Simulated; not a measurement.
# CaF6Pd, r2SCAN: a self-consistent calculation at fixed positions

Program: an electronic-structure code (development build), plane waves with its own PAW datasets. The cell is strained, with displaced atoms. It was generated, and needn't be a real material.

## Input

Lengths are in Å, energies in eV and positions fractional. Keys for the starting density, mixing and convergence are left out.

```yaml
crystal:
  lattice:
    - [2.54734, 4.371434, 0.052634]
    - [-2.571193, 4.385206, 0.012499]
    - [-2.525633, 1.50156, 4.768768]
  atoms:
    - { symbol: Ca, position: [0.475877, 0.001189, 0.47712] }
    - { symbol: F, position: [0.210847, 0.864274, 0.80376] }
    - { symbol: F, position: [0.928829, 0.410324, 0.79645] }
    - { symbol: F, position: [0.679541, 0.051132, 0.818192] }
    - { symbol: F, position: [0.771525, 0.153647, 0.146946] }
    - { symbol: F, position: [0.150353, 0.507784, 0.210446] }
    - { symbol: F, position: [0.336053, 0.93244, 0.159821] }
    - { symbol: Pd, position: [0.980021, 0.982541, 0.006043] }
kpoints:
  mp_grid: { grid: [4, 5, 4], shift: [0.5, 0.0, 0.0] }
magnetization:
  spin_polarized: false
scf:
  occupations: { method: fermi_dirac }
  lower_state_search: "off"
hamiltonian:
  pseudopotentials: { kind: paw }
  xc: r2scan
basis:
  ecutwfc: 500
```

## Result

- Free energy: -13660.4449 eV per cell, -1707.5556 eV per atom (its zero depends on the PAW datasets)
- Energy extrapolated to zero smearing: -13660.4449 eV per cell
- Valence electrons: 70
- k-points at the start of the run: 40
- Spin: not polarised

Electrons near each atom are the smooth valence density's integral over a sphere (radii in Å: Ca 1.40, F 0.96, Pd 1.40). The spheres may overlap, only waves up to 11 Å⁻¹ are summed, and the values aren't ionic charges.

| Atom | Electrons |
|---|---|
| Ca 1 | 8.65 |
| F 2 | 6.95 |
| F 3 | 6.80 |
| F 4 | 6.98 |
| F 5 | 7.39 |
| F 6 | 6.86 |
| F 7 | 6.82 |
| Pd 8 | 21.76 |

Long-wave Fourier components of the smooth valence density, as its integral over the cell times exp(-iG·r), in electrons:

| h k l | d, Å | Re | Im |
|---|---|---|---|
| 0 0 1 | 4.777 | 22.8 | -0.28 |
| 1 0 0 | 4.238 | 12.5 | -1.41 |
| 0 1 1 | 4.224 | 11.7 | 0.84 |
| 1 1 0 | 4.170 | 9.31 | 2.03 |
| 0 1 0 | 3.778 | 27.1 | -1.36 |
| 1 1 1 | 3.761 | 25.7 | 5.06 |
| 1 0 -1 | 3.720 | 26.2 | 0.00 |
| 1 0 1 | 2.809 | 10.8 | 5.56 |
| 0 1 2 | 2.777 | 13.3 | 0.91 |
| 1 1 -1 | 2.753 | 14.1 | 1.94 |
| 1 -1 -1 | 2.559 | 1.67 | 3.46 |
| 1 2 1 | 2.542 | -0.84 | 1.43 |
| 2 1 0 | 2.529 | 4.21 | 4.80 |
| 1 1 2 | 2.415 | 5.16 | -2.13 |

This state isn't known to be the ground state.
